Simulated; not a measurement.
# Pt4Pu, r2SCANh: a self-consistent calculation at fixed positions

Program: an electronic-structure code (development build), plane waves with its own PAW datasets. The cell matches entry 1540220 of the Crystallography Open Database, at 1.023 times its volume per atom.

## Input

Lengths are in Å, energies in eV and positions fractional. Keys for the starting density, mixing and convergence are left out.

```yaml
crystal:
  lattice:
    - [2.64862234, 4.41218773, 0.0]
    - [2.64862234, -4.41218773, 0.0]
    - [0.0, 0.0, -4.59705733]
  atoms:
    - { symbol: Pt, position: [0.5, 0.0, 0.5], spin: 0.0 }
    - { symbol: Pt, position: [0.0, 0.5, 0.5], spin: 0.0 }
    - { symbol: Pu, position: [0.0, 0.0, 0.0], spin: 5.0 }
    - { symbol: Pt, position: [0.333, 0.667, 0.0], spin: 0.0 }
    - { symbol: Pt, position: [0.667, 0.333, 0.0], spin: 0.0 }
kpoints:
  mp_grid: { grid: [2, 2, 2], shift: [0, 0, 0] }
magnetization:
  spin_polarized: true
scf:
  occupations: { method: fermi_dirac }
hamiltonian:
  pseudopotentials: { kind: paw }
  xc: r2scanh
basis:
  ecutwfc: 500
```

## Result

The hybrid ran on the mesh above. Its free energy and density were then corrected to a 4×4×4 mesh, by adding the change that an r2SCAN run showed between the two meshes.

- Free energy: -65219.8935 eV per cell, -13043.9787 eV per atom (its zero depends on the PAW datasets)
- Valence electrons: 88
- Spin: collinear
- Total spin moment of the cell: about 4.7 μB

Electrons near each atom are the smooth valence density's integral over a sphere (radii in Å: Pt 1.40, Pu 1.40). The spheres may overlap, only waves up to 11 Å⁻¹ are summed, and the values aren't ionic charges. The spin moments are the program's own, from other spheres that don't overlap.

| Atom | Electrons | Spin moment, μB |
|---|---|---|
| Pt 1 | 17.00 | 0.01 |
| Pt 2 | 17.00 | 0.01 |
| Pu 3 | 13.11 | 4.80 |
| Pt 4 | 17.03 | -0.06 |
| Pt 5 | 17.03 | -0.06 |

Long-wave Fourier components of the smooth valence density, as the integral over the cell of the density times exp(-iG·r), in electrons:

| h k l | d, Å | Re | Im |
|---|---|---|---|
| 0 0 1 | 4.597 | 11.1 | 0.00 |
| 0 1 0 | 4.542 | -3.38 | 0.00 |
| 1 0 0 | 4.542 | -3.38 | 0.00 |
| 1 -1 0 | 4.412 | -31.7 | 0.00 |
| 0 1 1 | 3.231 | -3.38 | 0.00 |
| 0 1 -1 | 3.231 | -3.38 | 0.00 |
| 1 0 1 | 3.231 | -3.38 | 0.00 |
| 1 0 -1 | 3.231 | -3.38 | 0.00 |
| 1 -1 1 | 3.183 | 19.2 | 0.00 |
| 1 -1 -1 | 3.183 | 19.2 | 0.00 |
| 1 1 0 | 2.649 | 6.16 | 0.00 |
| 1 -2 0 | 2.572 | 24.1 | 0.00 |
| 2 -1 0 | 2.572 | 24.1 | 0.00 |
| 0 0 2 | 2.299 | 37.1 | 0.00 |

This state isn't known to be the ground state. The atoms' spin moments are those before the correction to the finer mesh. An open f shell has many self-consistent states, and a run often ends in a higher one.
